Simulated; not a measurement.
# SiSe2Pb, PBE: a self-consistent calculation at fixed positions

Program: an electronic-structure code (development build), plane waves with its own PAW datasets. The cell is a known structure type with other elements put in, at an estimated volume. It was generated, and needn't be a real material.

## Input

Lengths are in Å, energies in eV and positions fractional. Keys for the starting density, mixing and convergence are left out.

```yaml
crystal:
  lattice:
    - [3.436364, 0.0, 0.0]
    - [-1.718182, 2.975981, 0.0]
    - [0.0, 0.0, 9.340118]
  atoms:
    - { symbol: Si, position: [0.3333, 0.6667, 0.5] }
    - { symbol: Se, position: [0.0, 0.0, 0.31] }
    - { symbol: Se, position: [0.0, 0.0, 0.69] }
    - { symbol: Pb, position: [0.0, 0.0, 0.0] }
kpoints:
  mp_grid: { grid: [6, 6, 2], shift: [0.0, 0.0, 0.5] }
magnetization:
  spin_polarized: false
scf:
  occupations: { method: gaussian, width: 0.0618 }
  lower_state_search: "off"
hamiltonian:
  pseudopotentials: { kind: paw }
  xc: pbe
basis:
  ecutwfc: 420
```

## Result

- Free energy: -23480.0736 eV per cell, -5870.0184 eV per atom (its zero depends on the PAW datasets)
- Energy extrapolated to zero smearing: -23480.0700 eV per cell
- Valence electrons: 50
- k-points at the start of the run: 13
- Spin: not polarised

Electrons near each atom are the smooth valence density's integral over a sphere (radii in Å: Si 1.40, Se 1.40, Pb 1.40). The spheres may overlap, only waves up to 11 Å⁻¹ are summed, and the values aren't ionic charges.

| Atom | Electrons |
|---|---|
| Si 1 | 3.08 |
| Se 2 | 14.93 |
| Se 3 | 14.93 |
| Pb 4 | 11.95 |

Long-wave Fourier components of the smooth valence density, as its integral over the cell times exp(-iG·r), in electrons:

| h k l | d, Å | Re | Im |
|---|---|---|---|
| 0 0 1 | 9.340 | -1.81 | 0.00 |
| 0 0 2 | 4.670 | -6.92 | 0.00 |
| 0 0 3 | 3.113 | 26.9 | 0.00 |
| 0 1 0 | 2.976 | 28.5 | 0.86 |
| 1 0 0 | 2.976 | 28.5 | -0.86 |
| 1 -1 0 | 2.976 | 28.5 | 0.86 |
| 0 1 1 | 2.836 | -0.32 | -0.73 |
| 0 1 -1 | 2.836 | -0.32 | -0.73 |
| 1 0 1 | 2.836 | -0.32 | 0.73 |
| 1 0 -1 | 2.836 | -0.32 | 0.73 |
| 1 -1 1 | 2.836 | -0.32 | -0.73 |
| 1 -1 -1 | 2.836 | -0.32 | -0.73 |
| 0 1 2 | 2.510 | -8.06 | 0.42 |
| 0 1 -2 | 2.510 | -8.06 | 0.42 |

This state isn't known to be the ground state.
